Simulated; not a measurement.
# Au4In12, PBE: a self-consistent calculation at fixed positions

Program: an electronic-structure code (development build), plane waves with its own PAW datasets. The cell is a known structure type with other elements put in, then strained and with its atoms displaced. It was generated, and needn't be a real material.

## Input

Lengths are in Å, energies in eV and positions fractional. Keys for the starting density, mixing and convergence are left out.

```yaml
crystal:
  lattice:
    - [-0.070773, 6.558541, -0.043979]
    - [8.808236, -3.373342, 0.068713]
    - [-0.035314, 0.044183, -6.769223]
  atoms:
    - { symbol: Au, position: [0.111834, 0.169829, 0.02428] }
    - { symbol: Au, position: [0.432091, 0.81969, 0.503503] }
    - { symbol: Au, position: [0.906156, 0.809006, 0.999681] }
    - { symbol: Au, position: [0.597081, 0.178112, 0.503576] }
    - { symbol: In, position: [0.452937, 0.310232, 0.848246] }
    - { symbol: In, position: [0.016014, 0.670058, 0.32429] }
    - { symbol: In, position: [0.838745, 0.356641, 0.195262] }
    - { symbol: In, position: [0.667786, 0.693663, 0.684666] }
    - { symbol: In, position: [0.564345, 0.669179, 0.156722] }
    - { symbol: In, position: [0.036857, 0.34591, 0.665585] }
    - { symbol: In, position: [0.124855, 0.652184, 0.855256] }
    - { symbol: In, position: [0.314077, 0.332467, 0.362636] }
    - { symbol: In, position: [0.169413, 0.014716, 0.66672] }
    - { symbol: In, position: [0.356227, 0.003535, 0.189975] }
    - { symbol: In, position: [0.820674, 0.984586, 0.345666] }
    - { symbol: In, position: [0.625567, 0.013374, 0.803258] }
kpoints:
  mp_grid: { grid: [3, 2, 3], shift: [0.5, 0.5, 0.0] }
magnetization:
  spin_polarized: false
scf:
  occupations: { method: fermi_dirac }
  lower_state_search: "off"
hamiltonian:
  pseudopotentials: { kind: paw }
  xc: pbe
basis:
  ecutwfc: 420
```

## Result

- Free energy: -119770.7645 eV per cell, -7485.6728 eV per atom (its zero depends on the PAW datasets)
- Energy extrapolated to zero smearing: -119770.6505 eV per cell
- Valence electrons: 232
- k-points at the start of the run: 9
- Spin: not polarised

Electrons near each atom are the smooth valence density's integral over a sphere (radii in Å: Au 1.40, In 1.40). The spheres may overlap, only waves up to 11 Å⁻¹ are summed, and the values aren't ionic charges.

| Atom | Electrons |
|---|---|
| Au 1 | 17.95 |
| Au 2 | 17.99 |
| Au 3 | 18.11 |
| Au 4 | 17.98 |
| In 5 | 11.54 |
| In 6 | 11.44 |
| In 7 | 11.38 |
| In 8 | 11.50 |
| In 9 | 11.56 |
| In 10 | 11.42 |
| In 11 | 11.43 |
| In 12 | 11.43 |
| In 13 | 11.45 |
| In 14 | 11.43 |
| In 15 | 11.47 |
| In 16 | 11.50 |

Long-wave Fourier components of the smooth valence density, as its integral over the cell times exp(-iG·r), in electrons:

| h k l | d, Å | Re | Im |
|---|---|---|---|
| 0 1 0 | 8.771 | 30.9 | 1.07 |
| 0 0 1 | 6.769 | -3.52 | -1.65 |
| 1 -1 0 | 6.186 | 4.26 | -2.99 |
| 1 0 0 | 6.099 | -1.88 | -0.89 |
| 0 1 -1 | 5.386 | -6.05 | 2.51 |
| 0 1 1 | 5.332 | -4.11 | 6.85 |
| 1 -1 1 | 4.603 | 31.0 | -12.5 |
| 1 0 1 | 4.550 | 36.4 | -5.99 |
| 1 -1 -1 | 4.530 | 36.3 | -12.1 |
| 1 0 -1 | 4.512 | 26.9 | 2.27 |
| 1 -2 0 | 4.411 | 1.63 | -2.49 |
| 0 2 0 | 4.386 | -38.2 | -3.15 |
| 1 1 0 | 4.318 | -25.6 | 3.10 |
| 1 -2 1 | 3.724 | 3.50 | 0.02 |

This state isn't known to be the ground state.
